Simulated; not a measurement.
# Ir2In2Ba, HSE06: a self-consistent calculation at fixed positions

Program: an electronic-structure code (development build), plane waves with its own PAW datasets. The cell is a known structure type with other elements put in, then strained and with its atoms displaced. It was generated, and needn't be a real material.

## Input

Lengths are in Å, energies in eV and positions fractional. Keys for the starting density, mixing and convergence are left out.

```yaml
crystal:
  lattice:
    - [0.006131, 4.442708, -0.011572]
    - [4.452783, 0.006131, -0.004012]
    - [2.235273, 2.241192, -6.611256]
  atoms:
    - { symbol: Ir, position: [0.754183, 0.259651, 0.503339] }
    - { symbol: Ir, position: [0.27631, 0.768984, 0.483446] }
    - { symbol: In, position: [0.405144, 0.363857, 0.240476] }
    - { symbol: In, position: [0.609018, 0.657079, 0.752076] }
    - { symbol: Ba, position: [0.011692, 0.98978, 0.989509] }
kpoints:
  mp_grid: { grid: [3, 3, 2], shift: [0, 0, 0] }
magnetization:
  spin_polarized: false
scf:
  occupations: { method: fermi_dirac }
hamiltonian:
  pseudopotentials: { kind: paw }
  xc: hse06
basis:
  ecutwfc: 420
```

## Result

The hybrid ran on the mesh above. Its free energy and density were then corrected to a 4×4×3 mesh, by adding the change that a PBE run showed between the two meshes.

- Free energy: -41031.5564 eV per cell, -8206.3113 eV per atom (its zero depends on the PAW datasets)
- Valence electrons: 70
- k-points at the start of the run: 10
- Spin: not polarised

Electrons near each atom are the smooth valence density's integral over a sphere (radii in Å: Ir 1.40, In 1.40, Ba 1.40). The spheres may overlap, only waves up to 11 Å⁻¹ are summed, and the values aren't ionic charges.

| Atom | Electrons |
|---|---|
| Ir 1 | 15.72 |
| Ir 2 | 15.72 |
| In 3 | 11.57 |
| In 4 | 11.56 |
| Ba 5 | 7.35 |

Long-wave Fourier components of the smooth valence density, as its integral over the cell times exp(-iG·r), in electrons:

| h k l | d, Å | Re | Im |
|---|---|---|---|
| 0 0 1 | 6.603 | -21.9 | -0.74 |
| 0 1 1 | 4.222 | -9.40 | 1.34 |
| 1 0 1 | 4.217 | -6.38 | 0.20 |
| 0 1 0 | 4.217 | -5.34 | 1.06 |
| 1 0 0 | 4.204 | -11.7 | 0.46 |
| 0 0 2 | 3.302 | 9.01 | 1.54 |
| 1 1 1 | 3.149 | -1.19 | 1.84 |
| 1 -1 0 | 3.141 | -1.99 | -0.06 |
| 1 0 2 | 3.135 | 16.6 | 0.22 |
| 0 1 2 | 3.133 | 10.0 | 0.57 |
| 0 1 -1 | 3.128 | 13.7 | -0.81 |
| 1 0 -1 | 3.119 | 15.1 | -1.47 |
| 1 1 2 | 2.848 | 22.7 | -1.63 |
| 1 -1 1 | 2.839 | 18.4 | 0.30 |

This state isn't known to be the ground state.
